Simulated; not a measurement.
# Li2O3Pr, a composed functional: a self-consistent calculation at fixed positions

Program: an electronic-structure code (development build), plane waves with its own PAW datasets. The cell matches entry 1530982 of the Crystallography Open Database, at 1.039 times its volume per atom.

## Input

Lengths are in Å, energies in eV and positions fractional. Keys for the starting density, mixing and convergence are left out.

```yaml
crystal:
  lattice:
    - [0.0, 4.50976, 0.0]
    - [4.847866, -2.25488, 0.0]
    - [0.0, 0.0, -3.538941]
  atoms:
    - { symbol: Li, position: [0.6595, 0.319, 0.5], spin: 0.0 }
    - { symbol: Li, position: [0.3405, 0.681, 0.5], spin: 0.0 }
    - { symbol: O, position: [0.5, 0.0, 0.0], spin: 0.0 }
    - { symbol: O, position: [0.8569, 0.7138, 0.5], spin: 0.0 }
    - { symbol: O, position: [0.1431, 0.2862, 0.5], spin: 0.0 }
    - { symbol: Pr, position: [0.0, 0.0, 0.0], spin: 2.0 }
kpoints:
  mp_grid: { grid: [5, 4, 5], shift: [0, 0, 0] }
magnetization:
  spin_polarized: true
scf:
  occupations: { method: methfessel_paxton, width: 0.0101 }
hamiltonian:
  pseudopotentials: { kind: paw }
  xc:
    exchange: hjs_pbesol
    correlation: pbesol
    exx: { coeff: 0.239, omega: 0.283 }
total_charge: 2
basis:
  ecutwfc: 420
```

## Result

- Free energy: -8979.5010 eV per cell, -1496.5835 eV per atom (its zero depends on the PAW datasets)
- Energy extrapolated to zero smearing: -8979.5010 eV per cell
- Valence electrons: 35
- k-points at the start of the run: 33
- Spin: collinear
- Total spin moment of the cell: about -1.0 μB

Electrons near each atom are the smooth valence density's integral over a sphere (radii in Å: Li 1.40, O 0.95, Pr 1.40). The spheres may overlap, only waves up to 11 Å⁻¹ are summed, and the values aren't ionic charges. The spin moments are the program's own, from other spheres that don't overlap.

| Atom | Electrons | Spin moment, μB |
|---|---|---|
| Li 1 | 2.83 | 0.00 |
| Li 2 | 2.83 | 0.00 |
| O 3 | 5.44 | -0.70 |
| O 4 | 5.47 | -0.63 |
| O 5 | 5.47 | -0.63 |
| Pr 6 | 10.29 | 1.09 |

Long-wave Fourier components of the smooth valence density, as its integral over the cell times exp(-iG·r), in electrons:

| h k l | d, Å | Re | Im |
|---|---|---|---|
| 0 1 0 | 4.848 | 9.77 | 0.00 |
| 1 0 0 | 4.089 | 6.73 | 0.00 |
| 1 -1 0 | 4.089 | 6.73 | 0.00 |
| 0 0 1 | 3.539 | -2.13 | 0.00 |
| 0 1 1 | 2.858 | 12.8 | 0.00 |
| 0 1 -1 | 2.858 | 12.8 | 0.00 |
| 1 0 1 | 2.676 | -2.81 | 0.00 |
| 1 0 -1 | 2.676 | -2.81 | 0.00 |
| 1 -1 1 | 2.676 | -2.81 | 0.00 |
| 1 -1 -1 | 2.676 | -2.81 | 0.00 |
| 1 1 0 | 2.627 | -3.32 | 0.00 |
| 1 -2 0 | 2.627 | -3.32 | 0.00 |
| 0 2 0 | 2.424 | -1.25 | 0.00 |
| 2 -1 0 | 2.255 | 17.0 | 0.00 |

This state isn't known to be the ground state. An open f shell has many self-consistent states, and a run often ends in a higher one.
